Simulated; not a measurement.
# LuC2H6, RPBE: a self-consistent calculation at fixed positions

Program: an electronic-structure code (development build), plane waves with its own PAW datasets. The system is an isolated atom, molecule or cluster in a periodic box.

## Input

Lengths are in Å, energies in eV and positions fractional. Keys for the starting density, mixing and convergence are left out.

```yaml
crystal:
  lattice:
    - [16.284971, 0.0, 0.0]
    - [0.0, 17.735174, 0.0]
    - [0.0, 0.0, 14.384731]
  atoms:
    - { symbol: Lu, position: [0.483892688, 0.49873958, 0.498270241] }
    - { symbol: C, position: [0.407674738, 0.616070347, 0.528196445] }
    - { symbol: H, position: [0.450452203, 0.664842504, 0.536771416] }
    - { symbol: H, position: [0.365003817, 0.628452315, 0.463203585] }
    - { symbol: H, position: [0.365591712, 0.617707869, 0.586778755] }
    - { symbol: C, position: [0.574784485, 0.374800704, 0.478245385] }
    - { symbol: H, position: [0.634996183, 0.393429481, 0.483425689] }
    - { symbol: H, position: [0.552210458, 0.335157496, 0.538145043] }
    - { symbol: H, position: [0.551213272, 0.350045751, 0.413221245] }
kpoints:
  mp_grid: { grid: [1, 1, 1], shift: [0.0, 0.0, 0.0] }
magnetization:
  spin_polarized: false
scf:
  occupations: { method: fermi_dirac }
  lower_state_search: "off"
hamiltonian:
  pseudopotentials: { kind: paw }
  xc: rpbe
total_charge: 1
basis:
  ecutwfc: 420
```

## Result

- Free energy: -15338.0470 eV per cell, -1704.2274 eV per atom (its zero depends on the PAW datasets)
- Energy extrapolated to zero smearing: -15337.9908 eV per cell
- Valence electrons: 38
- k-points at the start of the run: 1
- Spin: not polarised

Electrons near each atom are the smooth valence density's integral over a sphere (radii in Å: Lu 1.40, C 1.06, H 0.66). The spheres may overlap, only waves up to 11 Å⁻¹ are summed, and the values aren't ionic charges.

| Atom | Electrons |
|---|---|
| Lu 1 | 22.45 |
| C 2 | 4.25 |
| H 3 | 0.83 |
| H 4 | 0.76 |
| H 5 | 0.86 |
| C 6 | 4.24 |
| H 7 | 0.93 |
| H 8 | 0.77 |
| H 9 | 0.85 |

Long-wave Fourier components of the smooth valence density, as its integral over the cell times exp(-iG·r), in electrons:

| h k l | d, Å | Re | Im |
|---|---|---|---|
| 0 1 0 | 17.735 | -33.2 | -0.35 |
| 1 0 0 | 16.285 | -35.1 | -3.18 |
| 0 0 1 | 14.385 | -36.9 | 0.06 |
| 1 1 0 | 11.995 | 36.0 | 3.68 |
| 1 -1 0 | 11.995 | 26.1 | 2.31 |
| 0 1 1 | 11.172 | 30.8 | 0.37 |
| 0 1 -1 | 11.172 | 33.8 | 0.35 |
| 1 0 1 | 10.781 | 35.2 | 3.09 |
| 1 0 -1 | 10.781 | 33.1 | 2.99 |
| 1 1 1 | 9.213 | -34.4 | -3.46 |
| 1 1 -1 | 9.213 | -35.5 | -3.59 |
| 1 -1 1 | 9.213 | -27.6 | -2.48 |
| 1 -1 -1 | 9.213 | -23.6 | -1.97 |
| 0 2 0 | 8.868 | 22.3 | 0.28 |

This state isn't known to be the ground state.
